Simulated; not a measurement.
# Ti2O4, a composed functional: a self-consistent calculation at fixed positions

Program: an electronic-structure code (development build), plane waves with its own PAW datasets. The cell is strained, with displaced atoms. It was generated, and needn't be a real material.

## Input

Lengths are in Å, energies in eV and positions fractional. Keys for the starting density, mixing and convergence are left out.

```yaml
crystal:
  lattice:
    - [-1.94006556, 1.93494123, 4.90608962]
    - [2.01386397, -1.9539059, 4.94296075]
    - [1.9242945, 1.93813485, -4.91362763]
  atoms:
    - { symbol: Ti, position: [0.02926892, 0.02514471, 0.04606894] }
    - { symbol: Ti, position: [0.75172845, 0.243585, 0.4779797] }
    - { symbol: O, position: [0.1630637, 0.1814014, 0.00124121] }
    - { symbol: O, position: [0.91685988, 0.42841132, 0.47541882] }
    - { symbol: O, position: [0.55493935, 0.0431582, 0.47724288] }
    - { symbol: O, position: [0.80349731, 0.8133561, 0.98045988] }
kpoints:
  mp_grid: { grid: [3, 3, 4], shift: [0, 0, 0] }
magnetization:
  spin_polarized: false
scf:
  occupations: { method: gaussian, width: 0.2163 }
hamiltonian:
  pseudopotentials: { kind: paw }
  xc: { exchange: pbe, correlation: pbe, exx: { coeff: 0.307 } }
basis:
  ecutwfc: 420
```

## Result

The hybrid ran on the mesh above. Its free energy and density were then corrected to a 5×5×6 mesh, by adding the change that a PBE run showed between the two meshes.

- Free energy: -7274.1026 eV per cell, -1212.3504 eV per atom (its zero depends on the PAW datasets)
- Valence electrons: 48
- k-points at the start of the run: 19
- Spin: not polarised

Electrons near each atom are the smooth valence density's integral over a sphere (radii in Å: Ti 1.40, O 0.95). The spheres may overlap, only waves up to 11 Å⁻¹ are summed, and the values aren't ionic charges.

| Atom | Electrons |
|---|---|
| Ti 1 | 12.55 |
| Ti 2 | 11.77 |
| O 3 | 5.92 |
| O 4 | 5.86 |
| O 5 | 5.81 |
| O 6 | 5.83 |

Long-wave Fourier components of the smooth valence density, as its integral over the cell times exp(-iG·r), in electrons:

| h k l | d, Å | Re | Im |
|---|---|---|---|
| 1 1 -1 | 4.924 | 1.22 | 0.31 |
| 0 1 0 | 3.675 | 12.8 | -12.8 |
| 1 0 -1 | 3.638 | 11.5 | -11.0 |
| 0 1 -1 | 3.609 | 13.5 | 12.3 |
| 1 0 0 | 3.600 | 11.8 | 11.2 |
| 1 -1 0 | 2.772 | 0.01 | 0.95 |
| 0 0 1 | 2.750 | -0.12 | -3.65 |
| 1 2 -1 | 2.540 | -0.51 | -3.15 |
| 1 2 -2 | 2.509 | -2.87 | 1.66 |
| 2 1 -2 | 2.503 | -0.48 | -2.22 |
| 2 1 -1 | 2.499 | -3.46 | -1.28 |
| 2 2 -2 | 2.462 | 9.46 | -2.16 |
| 0 2 -1 | 2.429 | 1.25 | -0.57 |
| 1 1 0 | 2.409 | 1.19 | -3.39 |

This state isn't known to be the ground state.
